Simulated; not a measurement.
# Er2P2O8, r2SCAN: a self-consistent calculation at fixed positions

Program: an electronic-structure code (development build), plane waves with its own PAW datasets. The cell matches entry 9001658 of the Crystallography Open Database, at 1.044 times its volume per atom.

## Input

Lengths are in Å, energies in eV and positions fractional. Keys for the starting density, mixing and convergence are left out.

```yaml
crystal:
  lattice:
    - [-3.475276, 3.475276, 3.042059]
    - [3.475276, -3.475276, 3.042059]
    - [3.475276, 3.475276, -3.042059]
  atoms:
    - { symbol: Er, position: [0.875, 0.125, 0.75] }
    - { symbol: Er, position: [0.125, 0.875, 0.25] }
    - { symbol: P, position: [0.625, 0.375, 0.25] }
    - { symbol: P, position: [0.375, 0.625, 0.75] }
    - { symbol: O, position: [0.2903, 0.216, 0.0743] }
    - { symbol: O, position: [0.216, 0.6417, 0.9257] }
    - { symbol: O, position: [0.6417, 0.216, 0.4257] }
    - { symbol: O, position: [0.216, 0.2903, 0.5743] }
    - { symbol: O, position: [0.7097, 0.784, 0.9257] }
    - { symbol: O, position: [0.784, 0.7097, 0.4257] }
    - { symbol: O, position: [0.3583, 0.784, 0.5743] }
    - { symbol: O, position: [0.784, 0.3583, 0.0743] }
kpoints:
  mp_grid: { grid: [4, 4, 4], shift: [0.5, 0.5, 0.5] }
magnetization:
  spin_polarized: false
scf:
  occupations: { method: fermi_dirac, width: 0.0102 }
  lower_state_search: standard
hamiltonian:
  pseudopotentials: { kind: paw }
  xc: r2scan
basis:
  ecutwfc: 500
```

## Result

- Free energy: -30275.6771 eV per cell, -2522.9731 eV per atom (its zero depends on the PAW datasets)
- Energy extrapolated to zero smearing: -30275.6622 eV per cell
- Valence electrons: 102
- k-points at the start of the run: 32 (the crystal's symmetry wasn't imposed)
- Spin: not polarised

Electrons near each atom are the smooth valence density's integral over a sphere (radii in Å: Er 1.40, P 1.39, O 0.95). The spheres may overlap, only waves up to 11 Å⁻¹ are summed, and the values aren't ionic charges.

| Atom | Electrons |
|---|---|
| Er 1 | 19.85 |
| Er 2 | 19.85 |
| P 3 | 9.38 |
| P 4 | 9.38 |
| O 5 | 5.92 |
| O 6 | 5.92 |
| O 7 | 5.92 |
| O 8 | 5.92 |
| O 9 | 5.92 |
| O 10 | 5.92 |
| O 11 | 5.92 |
| O 12 | 5.92 |

Long-wave Fourier components of the smooth valence density, as its integral over the cell times exp(-iG·r), in electrons:

| h k l | d, Å | Re | Im |
|---|---|---|---|
| 1 0 -1 | 4.578 | 16.0 | 0.01 |
| 0 1 0 | 4.578 | 16.0 | 0.01 |
| 0 1 -1 | 4.578 | -16.0 | -0.01 |
| 1 0 0 | 4.578 | 16.0 | 0.01 |
| 1 -1 -1 | 3.475 | 43.1 | 0.00 |
| 1 -1 1 | 3.475 | -43.1 | 0.00 |
| 1 0 -2 | 2.768 | -7.93 | 0.02 |
| 1 -2 0 | 2.768 | -7.93 | -0.02 |
| 1 -2 1 | 2.768 | -7.93 | -0.02 |
| 2 -1 0 | 2.768 | -7.93 | 0.02 |
| 2 -1 -1 | 2.768 | 7.93 | -0.02 |
| 0 1 1 | 2.768 | 7.93 | -0.02 |
| 0 1 -2 | 2.768 | -7.93 | 0.02 |
| 1 0 1 | 2.768 | -7.93 | 0.02 |

This state isn't known to be the ground state.
